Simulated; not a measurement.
# IrF6Ba, r2SCAN: a self-consistent calculation at fixed positions

Program: an electronic-structure code (development build), plane waves with its own PAW datasets. The cell is a slab in vacuum. It was generated, and needn't be a real material.

## Input

Lengths are in Å, energies in eV and positions fractional. Keys for the starting density, mixing and convergence are left out.

```yaml
crystal:
  lattice:
    - [5.065833, 0.0, 0.0]
    - [-0.789349, 4.880227, 0.0]
    - [0.0, 0.0, 17.646168]
  atoms:
    - { symbol: Ir, position: [0.910433, 0.90454, 0.117771], spin: 1.0 }
    - { symbol: F, position: [0.788324, 0.067777, 0.20855] }
    - { symbol: F, position: [0.183951, 0.785721, 0.188405] }
    - { symbol: F, position: [0.166808, 0.253091, 0.099095] }
    - { symbol: F, position: [0.046752, 0.743035, 0.026605] }
    - { symbol: F, position: [0.638096, 0.027402, 0.053967] }
    - { symbol: F, position: [0.676851, 0.564605, 0.133673] }
    - { symbol: Ba, position: [0.312316, 0.289486, 0.266479] }
kpoints:
  mp_grid: { grid: [4, 4, 1], shift: [0.0, 0.5, 0.0] }
magnetization:
  spin_polarized: true
scf:
  occupations: { method: fermi_dirac }
hamiltonian:
  pseudopotentials: { kind: paw }
  xc: r2scan
total_charge: -2
basis:
  ecutwfc: 500
```

## Result

- Free energy: -22771.2030 eV per cell, -2846.4004 eV per atom (its zero depends on the PAW datasets)
- Energy extrapolated to zero smearing: -22771.1265 eV per cell
- Valence electrons: 71
- k-points at the start of the run: 8
- Spin: collinear
- Total spin moment of the cell: about 0.0 μB

Electrons near each atom are the smooth valence density's integral over a sphere (radii in Å: Ir 1.40, F 0.96, Ba 1.40). The spheres may overlap, only waves up to 11 Å⁻¹ are summed, and the values aren't ionic charges. The spin moments are the program's own, from other spheres that don't overlap.

| Atom | Electrons | Spin moment, μB |
|---|---|---|
| Ir 1 | 16.42 | 0.32 |
| F 2 | 6.77 | 0.00 |
| F 3 | 6.74 | 0.00 |
| F 4 | 6.70 | 0.04 |
| F 5 | 6.71 | 0.03 |
| F 6 | 6.71 | 0.03 |
| F 7 | 6.74 | 0.04 |
| Ba 8 | 7.26 | -0.03 |

Long-wave Fourier components of the smooth valence density, as its integral over the cell times exp(-iG·r), in electrons:

| h k l | d, Å | Re | Im |
|---|---|---|---|
| 0 0 1 | 17.646 | 39.7 | -46.8 |
| 0 0 2 | 8.823 | -3.88 | -42.3 |
| 0 0 3 | 5.882 | -15.1 | -16.7 |
| 1 0 0 | 5.001 | 15.6 | 5.08 |
| 0 1 0 | 4.880 | 16.9 | 6.77 |
| 1 0 1 | 4.811 | 14.9 | -1.33 |
| 1 0 -1 | 4.811 | 10.6 | 15.8 |
| 0 1 1 | 4.704 | 13.2 | -0.95 |
| 0 1 -1 | 4.704 | 10.5 | 19.9 |
| 0 0 4 | 4.412 | -8.80 | -5.16 |
| 1 0 2 | 4.351 | 13.3 | -9.08 |
| 1 0 -2 | 4.351 | -5.84 | 17.2 |
| 0 1 2 | 4.271 | 10.3 | -5.79 |
| 0 1 -2 | 4.271 | -7.52 | 18.8 |

This state isn't known to be the ground state.
